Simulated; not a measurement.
# Cu3Nd2, PBE: a self-consistent calculation at fixed positions

Program: an electronic-structure code (development build), plane waves with its own PAW datasets. The cell is a known structure type with other elements put in, then strained and with its atoms displaced. It was generated, and needn't be a real material.

## Input

Lengths are in Å, energies in eV and positions fractional. Keys for the starting density, mixing and convergence are left out.

```yaml
crystal:
  lattice:
    - [-0.00053, 3.612055, -0.01471]
    - [3.513061, -0.00053, -0.061585]
    - [1.893184, 1.838467, -7.955305]
  atoms:
    - { symbol: Cu, position: [0.193133, 0.194, 0.593288] }
    - { symbol: Cu, position: [0.796366, 0.817097, 0.405058] }
    - { symbol: Cu, position: [0.005034, 0.007936, 0.991706] }
    - { symbol: Nd, position: [0.397312, 0.412616, 0.198899] }
    - { symbol: Nd, position: [0.611869, 0.594808, 0.801125] }
kpoints:
  mp_grid: { grid: [5, 5, 3], shift: [0.5, 0.5, 0.0] }
magnetization:
  spin_polarized: false
scf:
  occupations: { method: fermi_dirac }
  lower_state_search: "off"
hamiltonian:
  pseudopotentials: { kind: paw }
  xc: pbe
basis:
  ecutwfc: 420
```

## Result

- Free energy: -34534.6110 eV per cell, -6906.9222 eV per atom (its zero depends on the PAW datasets)
- Energy extrapolated to zero smearing: -34534.0587 eV per cell
- Valence electrons: 85
- k-points at the start of the run: 38
- Spin: not polarised

Electrons near each atom are the smooth valence density's integral over a sphere (radii in Å: Cu 1.40, Nd 1.40). The spheres may overlap, only waves up to 11 Å⁻¹ are summed, and the values aren't ionic charges.

| Atom | Electrons |
|---|---|
| Cu 1 | 18.32 |
| Cu 2 | 18.32 |
| Cu 3 | 18.58 |
| Nd 4 | 11.62 |
| Nd 5 | 11.62 |

Long-wave Fourier components of the smooth valence density, as its integral over the cell times exp(-iG·r), in electrons:

| h k l | d, Å | Re | Im |
|---|---|---|---|
| 0 0 1 | 7.913 | -4.26 | 0.79 |
| 0 0 2 | 3.957 | 14.4 | 1.82 |
| 1 0 1 | 3.528 | 10.6 | 1.02 |
| 1 0 0 | 3.515 | 13.3 | 0.19 |
| 0 1 1 | 3.454 | 9.78 | 0.13 |
| 0 1 0 | 3.403 | 14.3 | -0.88 |
| 1 0 2 | 2.992 | -4.29 | 0.00 |
| 0 1 2 | 2.971 | -1.82 | 1.19 |
| 1 0 -1 | 2.969 | -4.17 | -1.98 |
| 0 1 -1 | 2.877 | -6.47 | -0.57 |
| 0 0 3 | 2.638 | 10.1 | 2.22 |
| 1 -1 0 | 2.518 | 49.8 | 1.99 |
| 1 1 1 | 2.517 | 49.7 | -0.83 |
| 1 1 2 | 2.420 | -7.16 | -0.07 |

This state isn't known to be the ground state.
